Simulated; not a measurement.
# Te4V3, PBEsol: a self-consistent calculation at fixed positions

Program: an electronic-structure code (development build), plane waves with its own PAW datasets. The cell is strained, with displaced atoms. It was generated, and needn't be a real material.

## Input

Lengths are in Å, energies in eV and positions fractional. Keys for the starting density, mixing and convergence are left out.

```yaml
crystal:
  lattice:
    - [0.00099, 3.479232, -0.036467]
    - [6.969212, -1.737737, 0.118669]
    - [2.916581, 0.059296, -5.827538]
  atoms:
    - { symbol: Te, position: [0.060837, 0.216012, 0.538442] }
    - { symbol: Te, position: [0.919214, 0.789042, 0.444958] }
    - { symbol: V, position: [0.019684, 0.99403, 0.990638], spin: 2, spin_axis: [0.39747, 0.45198, -0.79858] }
    - { symbol: Te, position: [0.663652, 0.275333, 0.037411] }
    - { symbol: Te, position: [0.342006, 0.727017, 0.96592] }
    - { symbol: V, position: [0.239104, 0.488448, 0.693205], spin: 2, spin_axis: [-0.40318, 0.44235, 0.80111] }
    - { symbol: V, position: [0.775935, 0.507701, 0.320323], spin: 2, spin_axis: [0.39747, 0.45198, -0.79858] }
kpoints:
  mp_grid: { grid: [5, 3, 3], shift: [0.5, 0.0, 0.5] }
magnetization:
  noncollinear: true
  spin_orbit: false
scf:
  occupations: { method: fermi_dirac, width: 0.0131 }
hamiltonian:
  pseudopotentials: { kind: paw }
  xc: pbesol
basis:
  ecutwfc: 420
```

## Result

- Free energy: -36263.4414 eV per cell, -5180.4916 eV per atom (its zero depends on the PAW datasets)
- Energy extrapolated to zero smearing: -36263.4406 eV per cell
- Valence electrons: 103
- k-points at the start of the run: 23
- Spin: spinor wavefunctions
- Total spin moment of the cell: about (0.4, 0.3, -0.9) μB

Electrons near each atom are the smooth valence density's integral over a sphere (radii in Å: Te 1.40, V 1.40). The spheres may overlap, only waves up to 11 Å⁻¹ are summed, and the values aren't ionic charges. The spin moments are the program's own, under a smooth weight round each atom that overlaps its neighbours', so an atom can show some of a neighbour's spin and they needn't add up to the total.

| Atom | Electrons | Spin moment (x, y, z), μB |
|---|---|---|
| Te 1 | 14.38 | 0.00, 0.00, 0.00 |
| Te 2 | 14.36 | 0.00, 0.00, 0.00 |
| V 3 | 12.33 | 0.50, 0.30, -1.00 |
| Te 4 | 14.26 | 0.00, 0.00, 0.01 |
| Te 5 | 14.31 | 0.00, 0.00, 0.00 |
| V 6 | 12.36 | -0.24, -0.14, 0.48 |
| V 7 | 12.50 | 0.10, 0.06, -0.20 |

Long-wave Fourier components of the smooth valence density, as the integral over the cell of the density times exp(-iG·r), in electrons:

| h k l | d, Å | Re | Im |
|---|---|---|---|
| 0 1 0 | 6.277 | -9.44 | 0.09 |
| 0 0 1 | 5.868 | 2.96 | -0.58 |
| 0 1 1 | 5.696 | 13.1 | 1.03 |
| 0 1 -1 | 3.580 | 6.47 | 0.88 |
| 0 2 1 | 3.464 | 2.49 | 2.28 |
| 1 -1 0 | 3.360 | 5.11 | -0.26 |
| 1 0 0 | 3.345 | 18.7 | 0.15 |
| 0 1 2 | 3.256 | 1.80 | 0.21 |
| 0 2 0 | 3.139 | -10.4 | 1.93 |
| 1 0 1 | 3.092 | 2.82 | -3.36 |
| 1 -1 -1 | 3.045 | 5.85 | -2.31 |
| 0 0 2 | 2.934 | 28.6 | 3.21 |
| 0 2 2 | 2.848 | -32.5 | 1.33 |
| 1 -1 1 | 2.801 | -36.2 | -0.92 |

This state isn't known to be the ground state.
